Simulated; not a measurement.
# CeGa3, r2SCAN: a self-consistent calculation at fixed positions

Program: an electronic-structure code (development build), plane waves with its own PAW datasets. The cell is a crystal's, with a point defect. It was generated, and needn't be a real material.

## Input

Lengths are in Å, energies in eV and positions fractional. Keys for the starting density, mixing and convergence are left out.

```yaml
crystal:
  lattice:
    - [0.001288, 4.400791, -0.001298]
    - [4.401539, 0.001288, -0.009932]
    - [2.213612, 2.202633, -5.409568]
  atoms:
    - { symbol: Ce, position: [0.145921, 0.134412, 0.780766] }
    - { symbol: Ga, position: [0.892074, 0.375621, 0.187582] }
    - { symbol: Ga, position: [0.308098, 0.840415, 0.250496] }
    - { symbol: Ga, position: [0.804582, 0.739499, 0.494683] }
kpoints:
  mp_grid: { grid: [5, 5, 4], shift: [0.0, 0.5, 0.5] }
magnetization:
  spin_polarized: true
scf:
  occupations: { method: fermi_dirac }
hamiltonian:
  pseudopotentials: { kind: paw }
  xc: r2scan
basis:
  ecutwfc: 500
```

## Result

- Free energy: -17960.8451 eV per cell, -4490.2113 eV per atom (its zero depends on the PAW datasets)
- Energy extrapolated to zero smearing: -17960.7989 eV per cell
- Valence electrons: 51
- k-points at the start of the run: 50
- Spin: collinear
- Total spin moment of the cell: about 1.1 μB

Electrons near each atom are the smooth valence density's integral over a sphere (radii in Å: Ce 1.40, Ga 1.40). The spheres may overlap, only waves up to 11 Å⁻¹ are summed, and the values aren't ionic charges. The spin moments are the program's own, from other spheres that don't overlap.

| Atom | Electrons | Spin moment, μB |
|---|---|---|
| Ce 1 | 9.23 | 1.03 |
| Ga 2 | 11.86 | -0.01 |
| Ga 3 | 12.11 | 0.00 |
| Ga 4 | 12.19 | 0.00 |

Long-wave Fourier components of the smooth valence density, as its integral over the cell times exp(-iG·r), in electrons:

| h k l | d, Å | Re | Im |
|---|---|---|---|
| 0 0 1 | 5.404 | -5.36 | -13.9 |
| 0 1 1 | 4.083 | 6.04 | -8.71 |
| 1 0 1 | 4.077 | 2.28 | -8.26 |
| 1 0 0 | 4.075 | 12.1 | 1.26 |
| 0 1 0 | 4.070 | 1.94 | 6.89 |
| 1 1 1 | 3.113 | -2.92 | -12.2 |
| 1 -1 0 | 3.111 | -5.00 | -4.96 |
| 0 1 2 | 2.794 | -7.25 | 13.8 |
| 1 0 2 | 2.788 | 3.55 | 11.7 |
| 1 0 -1 | 2.787 | -0.18 | -5.81 |
| 0 1 -1 | 2.782 | -6.18 | -15.2 |
| 0 0 2 | 2.702 | -9.24 | -4.05 |
| 1 1 2 | 2.702 | -16.7 | 18.5 |
| 1 -1 -1 | 2.700 | -9.54 | -15.9 |

This state isn't known to be the ground state. An open f shell has many self-consistent states, and a run often ends in a higher one.
